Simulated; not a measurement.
# Ti4Si8, a composed functional +U: a self-consistent calculation at fixed positions

Program: an electronic-structure code (development build), plane waves with its own PAW datasets. The cell is strained, with displaced atoms. It was generated, and needn't be a real material.

## Input

Lengths are in Å, energies in eV and positions fractional. Keys for the starting density, mixing and convergence are left out.

```yaml
crystal:
  lattice:
    - [-3.935615, 4.639933, -4.158832]
    - [0.043708, 2.297619, 4.091566]
    - [4.031575, 2.392852, -0.011095]
  atoms:
    - { symbol: Ti, position: [0.987615, 0.986377, 0.995109] }
    - { symbol: Ti, position: [0.473477, 0.479136, 0.484142] }
    - { symbol: Ti, position: [0.388645, 0.885767, 0.866633] }
    - { symbol: Ti, position: [0.876364, 0.404253, 0.327156] }
    - { symbol: Si, position: [0.333592, 0.338874, 0.006882] }
    - { symbol: Si, position: [0.841953, 0.829578, 0.509084] }
    - { symbol: Si, position: [0.155483, 0.151252, 0.468379] }
    - { symbol: Si, position: [0.66934, 0.680108, 0.028361] }
    - { symbol: Si, position: [0.027158, 0.541031, 0.878251] }
    - { symbol: Si, position: [0.534732, 0.05835, 0.36209] }
    - { symbol: Si, position: [0.197131, 0.681357, 0.391223] }
    - { symbol: Si, position: [0.684009, 0.188024, 0.835226] }
kpoints:
  mp_grid: { grid: [3, 4, 4], shift: [0.0, 0.0, 0.0] }
magnetization:
  spin_polarized: false
scf:
  occupations: { method: fermi_dirac }
  lower_state_search: "off"
hamiltonian:
  pseudopotentials: { kind: paw }
  xc: { exchange: r2scan, correlation: pbesol }
  hubbard:
    projectors: all-electron-ortho-atomic
    sites: [{ species: Ti, l: d, u_eff: 2.46 }]
basis:
  ecutwfc: 500
```

## Result

- Free energy: -15153.8823 eV per cell, -1262.8235 eV per atom (its zero depends on the PAW datasets)
- Energy extrapolated to zero smearing: -15153.8234 eV per cell
- Valence electrons: 80
- k-points at the start of the run: 26
- Spin: not polarised

Electrons near each atom are the smooth valence density's integral over a sphere (radii in Å: Ti 1.40, Si 1.40). The spheres may overlap, only waves up to 11 Å⁻¹ are summed, and the values aren't ionic charges.

| Atom | Electrons |
|---|---|
| Ti 1 | 11.50 |
| Ti 2 | 11.57 |
| Ti 3 | 11.50 |
| Ti 4 | 11.60 |
| Si 5 | 3.90 |
| Si 6 | 3.86 |
| Si 7 | 3.93 |
| Si 8 | 4.02 |
| Si 9 | 3.95 |
| Si 10 | 3.92 |
| Si 11 | 3.94 |
| Si 12 | 3.93 |

Eigenvalues of the Hubbard occupation matrices (for one spin):

- Ti 1 3d: 0.27 0.27 0.31 0.37 0.40
- Ti 2 3d: 0.27 0.28 0.30 0.36 0.41
- Ti 3 3d: 0.26 0.29 0.32 0.35 0.39
- Ti 4 3d: 0.26 0.30 0.31 0.34 0.42

Long-wave Fourier components of the smooth valence density, as its integral over the cell times exp(-iG·r), in electrons:

| h k l | d, Å | Re | Im |
|---|---|---|---|
| 1 0 0 | 7.206 | -0.29 | -0.24 |
| 0 0 1 | 4.513 | 1.57 | -2.51 |
| 0 1 0 | 4.478 | -0.59 | 0.44 |
| 1 -1 0 | 4.111 | 0.16 | -1.54 |
| 1 0 -1 | 3.995 | 0.50 | 5.06 |
| 1 0 1 | 3.674 | 14.7 | -10.3 |
| 0 1 1 | 3.638 | 12.5 | 17.2 |
| 2 0 0 | 3.603 | 15.5 | 17.3 |
| 1 1 0 | 3.556 | 9.61 | -8.61 |
| 1 -1 -1 | 3.554 | -0.08 | 1.08 |
| 2 -1 0 | 3.057 | 2.01 | -2.44 |
| 1 1 1 | 3.008 | -1.75 | -2.31 |
| 2 0 -1 | 2.953 | 0.11 | -0.08 |
| 2 -1 -1 | 2.872 | 23.9 | -1.32 |

This state isn't known to be the ground state.
